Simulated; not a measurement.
# Sb4Yb4Au4, a composed functional +U: a self-consistent calculation at fixed positions

Program: an electronic-structure code (development build), plane waves with its own PAW datasets. The cell is a known structure type with other elements put in, at an estimated volume. It was generated, and needn't be a real material.

## Input

Lengths are in Å, energies in eV and positions fractional. Keys for the starting density, mixing and convergence are left out.

```yaml
crystal:
  lattice:
    - [7.368579, 0.0, 0.0]
    - [0.0, 4.654106, 0.0]
    - [0.0, 0.0, 7.975857]
  atoms:
    - { symbol: Sb, position: [0.2923, 0.25, 0.4059] }
    - { symbol: Sb, position: [0.2077, 0.75, 0.9059] }
    - { symbol: Sb, position: [0.7923, 0.25, 0.0941] }
    - { symbol: Sb, position: [0.7077, 0.75, 0.5941] }
    - { symbol: Yb, position: [0.9969, 0.25, 0.7067] }
    - { symbol: Yb, position: [0.5031, 0.75, 0.2067] }
    - { symbol: Yb, position: [0.4969, 0.25, 0.7933] }
    - { symbol: Yb, position: [0.0031, 0.75, 0.2933] }
    - { symbol: Au, position: [0.1859, 0.25, 0.0785] }
    - { symbol: Au, position: [0.3141, 0.75, 0.5785] }
    - { symbol: Au, position: [0.6859, 0.25, 0.4215] }
    - { symbol: Au, position: [0.8141, 0.75, 0.9215] }
kpoints:
  mp_grid: { grid: [3, 4, 3], shift: [0.0, 0.0, 0.5] }
magnetization:
  spin_polarized: false
scf:
  occupations: { method: fermi_dirac, width: 0.0242 }
hamiltonian:
  pseudopotentials: { kind: paw }
  xc:
    exchange: { pbe: { weight: 1.0, kappa: 1.056, mu: 0.225 } }
    correlation: { pbe: { weight: 1.0, beta: 0.0601 } }
  hubbard:
    projectors: atomic
    sites: [{ species: Yb, l: f, u: 6.47, j: 0.73 }]
basis:
  ecutwfc: 420
```

## Result

- Free energy: -133920.0799 eV per cell, -11160.0067 eV per atom (its zero depends on the PAW datasets)
- Energy extrapolated to zero smearing: -133920.0766 eV per cell
- Valence electrons: 232
- k-points at the start of the run: 12
- Spin: not polarised

Electrons near each atom are the smooth valence density's integral over a sphere (radii in Å: Sb 1.40, Yb 1.40, Au 1.40). The spheres may overlap, only waves up to 11 Å⁻¹ are summed, and the values aren't ionic charges.

| Atom | Electrons |
|---|---|
| Sb 1 | 13.31 |
| Sb 2 | 13.31 |
| Sb 3 | 13.31 |
| Sb 4 | 13.31 |
| Yb 5 | 22.13 |
| Yb 6 | 22.13 |
| Yb 7 | 22.13 |
| Yb 8 | 22.13 |
| Au 9 | 18.00 |
| Au 10 | 18.00 |
| Au 11 | 18.00 |
| Au 12 | 18.00 |

Eigenvalues of the Hubbard occupation matrices (for one spin):

- Yb 5 4f: 0.99 0.99 0.99 1.00 1.00 1.00 1.00
- Yb 6 4f: 0.99 0.99 0.99 1.00 1.00 1.00 1.00
- Yb 7 4f: 0.99 0.99 0.99 1.00 1.00 1.00 1.00
- Yb 8 4f: 0.99 0.99 0.99 1.00 1.00 1.00 1.00

Long-wave Fourier components of the smooth valence density, as the integral over the cell of the density times exp(-iG·r), in electrons:

| h k l | d, Å | Re | Im |
|---|---|---|---|
| 1 0 1 | 5.412 | 10.8 | 0.00 |
| 1 0 -1 | 5.412 | 10.8 | 0.00 |
| 0 1 1 | 4.020 | 21.7 | 0.00 |
| 0 1 -1 | 4.020 | -21.7 | 0.00 |
| 0 0 2 | 3.988 | -16.9 | 0.00 |
| 2 0 0 | 3.684 | -0.08 | 0.00 |
| 1 1 1 | 3.529 | -11.3 | 0.00 |
| 1 1 -1 | 3.529 | -11.3 | 0.00 |
| 1 -1 1 | 3.529 | 11.3 | 0.00 |
| 1 -1 -1 | 3.529 | 11.3 | 0.00 |
| 1 0 2 | 3.507 | -4.08 | 0.00 |
| 1 0 -2 | 3.507 | 4.08 | 0.00 |
| 2 0 1 | 3.345 | -9.16 | 0.00 |
| 2 0 -1 | 3.345 | 9.16 | 0.00 |

This state isn't known to be the ground state.
